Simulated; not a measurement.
# ThBa2Cu2S5, PBE: a self-consistent calculation at fixed positions

Program: an electronic-structure code (development build), plane waves with its own PAW datasets. The cell is strained, with displaced atoms. It was generated, and needn't be a real material.

## Input

Lengths are in Å, energies in eV and positions fractional. Keys for the starting density, mixing and convergence are left out.

```yaml
crystal:
  lattice:
    - [-0.005102, 4.091519, -0.042552]
    - [6.794729, -2.054165, -0.062436]
    - [-2.599108, 2.136108, -8.25813]
  atoms:
    - { symbol: Th, position: [0.005911, 0.995584, 0.997854] }
    - { symbol: Ba, position: [0.178882, 0.671439, 0.322561] }
    - { symbol: Ba, position: [0.799232, 0.334557, 0.696314] }
    - { symbol: Cu, position: [0.557457, 0.805471, 0.710223] }
    - { symbol: Cu, position: [0.439924, 0.201193, 0.296559] }
    - { symbol: S, position: [0.137121, 0.978922, 0.694852] }
    - { symbol: S, position: [0.865645, 0.021145, 0.317121] }
    - { symbol: S, position: [0.390686, 0.710781, 0.923744] }
    - { symbol: S, position: [0.613838, 0.308458, 0.081251] }
    - { symbol: S, position: [0.48593, 0.490817, 0.500153] }
kpoints:
  mp_grid: { grid: [5, 3, 2], shift: [0.0, 0.0, 0.5] }
magnetization:
  spin_polarized: false
scf:
  occupations: { method: fermi_dirac }
hamiltonian:
  pseudopotentials: { kind: paw }
  xc: pbe
basis:
  ecutwfc: 420
```

## Result

- Free energy: -42908.6300 eV per cell, -4290.8630 eV per atom (its zero depends on the PAW datasets)
- Energy extrapolated to zero smearing: -42908.6294 eV per cell
- Valence electrons: 100
- k-points at the start of the run: 15
- Spin: not polarised

Electrons near each atom are the smooth valence density's integral over a sphere (radii in Å: Th 1.40, Ba 1.40, Cu 1.40, S 1.32). The spheres may overlap, only waves up to 11 Å⁻¹ are summed, and the values aren't ionic charges.

| Atom | Electrons |
|---|---|
| Th 1 | 8.69 |
| Ba 2 | 7.40 |
| Ba 3 | 7.38 |
| Cu 4 | 18.89 |
| Cu 5 | 18.88 |
| S 6 | 5.53 |
| S 7 | 5.46 |
| S 8 | 5.56 |
| S 9 | 5.45 |
| S 10 | 5.53 |

Long-wave Fourier components of the smooth valence density, as the integral over the cell of the density times exp(-iG·r), in electrons:

| h k l | d, Å | Re | Im |
|---|---|---|---|
| 0 0 1 | 8.267 | -6.17 | 0.70 |
| 0 1 0 | 6.503 | 15.0 | 0.02 |
| 0 1 -1 | 6.027 | 33.3 | -0.11 |
| 0 1 1 | 4.516 | -20.6 | 1.64 |
| 0 0 2 | 4.133 | -26.4 | 2.57 |
| 0 1 -2 | 4.059 | -13.8 | -0.43 |
| 1 -1 1 | 3.888 | -25.7 | -0.92 |
| 1 0 0 | 3.860 | -24.9 | -0.50 |
| 1 0 1 | 3.746 | -2.89 | 0.05 |
| 1 -1 0 | 3.707 | 2.25 | -1.21 |
| 0 2 -1 | 3.376 | 27.1 | 0.16 |
| 1 -1 2 | 3.356 | 15.0 | -0.02 |
| 1 0 -1 | 3.292 | 19.5 | 1.14 |
| 0 2 0 | 3.252 | -19.3 | 2.39 |

This state isn't known to be the ground state.
